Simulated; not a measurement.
# S8Mo6Yb, LDA: a self-consistent calculation at fixed positions

Program: an electronic-structure code (development build), plane waves with its own PAW datasets. The cell is strained, with displaced atoms. It was generated, and needn't be a real material.

## Input

Lengths are in Å, energies in eV and positions fractional. Keys for the starting density, mixing and convergence are left out.

```yaml
crystal:
  lattice:
    - [6.455151, -0.075733, -0.027095]
    - [-0.005207, 6.55812, 0.103056]
    - [0.042611, 0.173401, 6.762707]
  atoms:
    - { symbol: S, position: [0.230465, 0.266696, 0.238316] }
    - { symbol: S, position: [0.770017, 0.747421, 0.762573] }
    - { symbol: S, position: [0.386454, 0.10544, 0.743886] }
    - { symbol: S, position: [0.772576, 0.379965, 0.130803] }
    - { symbol: S, position: [0.145481, 0.72672, 0.345958] }
    - { symbol: S, position: [0.623016, 0.883997, 0.232152] }
    - { symbol: S, position: [0.244118, 0.618603, 0.907285] }
    - { symbol: S, position: [0.90032, 0.204843, 0.616788] }
    - { symbol: Mo, position: [0.268194, 0.417847, 0.555734] }
    - { symbol: Mo, position: [0.572537, 0.205122, 0.399558] }
    - { symbol: Mo, position: [0.406799, 0.548645, 0.228804] }
    - { symbol: Mo, position: [0.776209, 0.593963, 0.450823] }
    - { symbol: Mo, position: [0.459372, 0.738925, 0.582948] }
    - { symbol: Mo, position: [0.571276, 0.43715, 0.76943] }
    - { symbol: Yb, position: [0.994216, 0.02566, 0.986101] }
kpoints:
  mp_grid: { grid: [3, 3, 3], shift: [0.0, 0.5, 0.0] }
magnetization:
  spin_polarized: false
scf:
  occupations: { method: fermi_dirac }
  lower_state_search: "off"
hamiltonian:
  pseudopotentials: { kind: paw }
  xc: lda
basis:
  ecutwfc: 420
```

## Result

- Free energy: -49584.6962 eV per cell, -3305.6464 eV per atom (its zero depends on the PAW datasets)
- Energy extrapolated to zero smearing: -49584.5485 eV per cell
- Valence electrons: 156
- k-points at the start of the run: 14
- Spin: not polarised

Electrons near each atom are the smooth valence density's integral over a sphere (radii in Å: S 1.32, Mo 1.40, Yb 1.40). The spheres may overlap, only waves up to 11 Å⁻¹ are summed, and the values aren't ionic charges.

| Atom | Electrons |
|---|---|
| S 1 | 5.68 |
| S 2 | 5.59 |
| S 3 | 5.39 |
| S 4 | 5.33 |
| S 5 | 5.55 |
| S 6 | 5.38 |
| S 7 | 5.32 |
| S 8 | 5.24 |
| Mo 9 | 13.18 |
| Mo 10 | 12.76 |
| Mo 11 | 13.31 |
| Mo 12 | 12.83 |
| Mo 13 | 13.18 |
| Mo 14 | 13.00 |
| Yb 15 | 21.95 |

Long-wave Fourier components of the smooth valence density, as the integral over the cell of the density times exp(-iG·r), in electrons:

| h k l | d, Å | Re | Im |
|---|---|---|---|
| 0 0 1 | 6.759 | -16.8 | -0.37 |
| 0 1 0 | 6.553 | -19.2 | -2.89 |
| 1 0 0 | 6.455 | -19.6 | 0.66 |
| 0 1 1 | 4.805 | 26.9 | -1.54 |
| 1 0 1 | 4.674 | 28.8 | -0.94 |
| 1 0 -1 | 4.663 | 31.5 | -1.37 |
| 1 -1 0 | 4.628 | 30.8 | 8.50 |
| 0 1 -1 | 4.611 | 28.2 | -5.26 |
| 1 1 0 | 4.570 | 28.9 | 2.85 |
| 1 -1 -1 | 3.869 | 14.5 | -5.73 |
| 1 1 1 | 3.841 | 33.2 | -0.07 |
| 1 -1 1 | 3.771 | 17.7 | 9.59 |
| 1 1 -1 | 3.733 | 16.8 | -5.63 |
| 0 0 2 | 3.380 | 9.02 | 1.73 |

This state isn't known to be the ground state.
